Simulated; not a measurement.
# Co2B6V2, a composed functional: a self-consistent calculation at fixed positions

Program: an electronic-structure code (development build), plane waves with its own PAW datasets. The cell matches entry 1510897 of the Crystallography Open Database, at 1.026 times its volume per atom.

## Input

Lengths are in Å, energies in eV and positions fractional. Keys for the starting density, mixing and convergence are left out.

```yaml
crystal:
  lattice:
    - [3.065864, 0.0, 0.0]
    - [1.532932, -8.849658, 0.0]
    - [0.0, 0.0, -3.005354]
  atoms:
    - { symbol: Co, position: [0.205, 0.59, 0.75] }
    - { symbol: Co, position: [0.795, 0.41, 0.25] }
    - { symbol: B, position: [0.653, 0.694, 0.75] }
    - { symbol: B, position: [0.347, 0.306, 0.25] }
    - { symbol: V, position: [0.928, 0.144, 0.75] }
    - { symbol: V, position: [0.072, 0.856, 0.25] }
    - { symbol: B, position: [0.326, 0.348, 0.75] }
    - { symbol: B, position: [0.674, 0.652, 0.25] }
    - { symbol: B, position: [0.525, 0.95, 0.75] }
    - { symbol: B, position: [0.475, 0.05, 0.25] }
kpoints:
  mp_grid: { grid: [4, 1, 4], shift: [0, 0, 0] }
magnetization:
  spin_polarized: false
scf:
  occupations: { method: fermi_dirac }
hamiltonian:
  pseudopotentials: { kind: paw }
  xc:
    exchange: pbe
    correlation: pbe
    exx: { coeff: 0.467, omega: 0.139 }
basis:
  ecutwfc: 420
```

## Result

The hybrid ran on the mesh above. Its free energy and density were then corrected to a 6×2×6 mesh, by adding the change that a PBE run showed between the two meshes.

- Free energy: -17001.8390 eV per cell, -1700.1839 eV per atom (its zero depends on the PAW datasets)
- Valence electrons: 78
- k-points at the start of the run: 9
- Spin: not polarised

Electrons near each atom are the smooth valence density's integral over a sphere (radii in Å: Co 1.39, B 1.15, V 1.40). The spheres may overlap, only waves up to 11 Å⁻¹ are summed, and the values aren't ionic charges.

| Atom | Electrons |
|---|---|
| Co 1 | 17.95 |
| Co 2 | 17.95 |
| B 3 | 4.11 |
| B 4 | 4.11 |
| V 5 | 12.52 |
| V 6 | 12.52 |
| B 7 | 3.63 |
| B 8 | 3.63 |
| B 9 | 3.31 |
| B 10 | 3.31 |

Long-wave Fourier components of the smooth valence density, as its integral over the cell times exp(-iG·r), in electrons:

| h k l | d, Å | Re | Im |
|---|---|---|---|
| 0 1 0 | 8.850 | -12.4 | 0.00 |
| 0 2 0 | 4.425 | 6.44 | 0.00 |
| 1 0 0 | 3.021 | 16.4 | 0.00 |
| 1 1 0 | 3.021 | 16.4 | 0.00 |
| 0 3 0 | 2.950 | -4.88 | 0.00 |
| 0 1 1 | 2.846 | -1.92 | 0.00 |
| 0 1 -1 | 2.846 | 1.92 | 0.00 |
| 1 2 0 | 2.720 | -12.2 | 0.00 |
| 1 -1 0 | 2.720 | -12.2 | 0.00 |
| 0 2 1 | 2.486 | 32.6 | 0.00 |
| 0 2 -1 | 2.486 | -32.6 | 0.00 |
| 1 3 0 | 2.317 | 10.5 | 0.00 |
| 1 -2 0 | 2.317 | 10.5 | 0.00 |
| 0 4 0 | 2.212 | -25.2 | 0.00 |

This state isn't known to be the ground state.
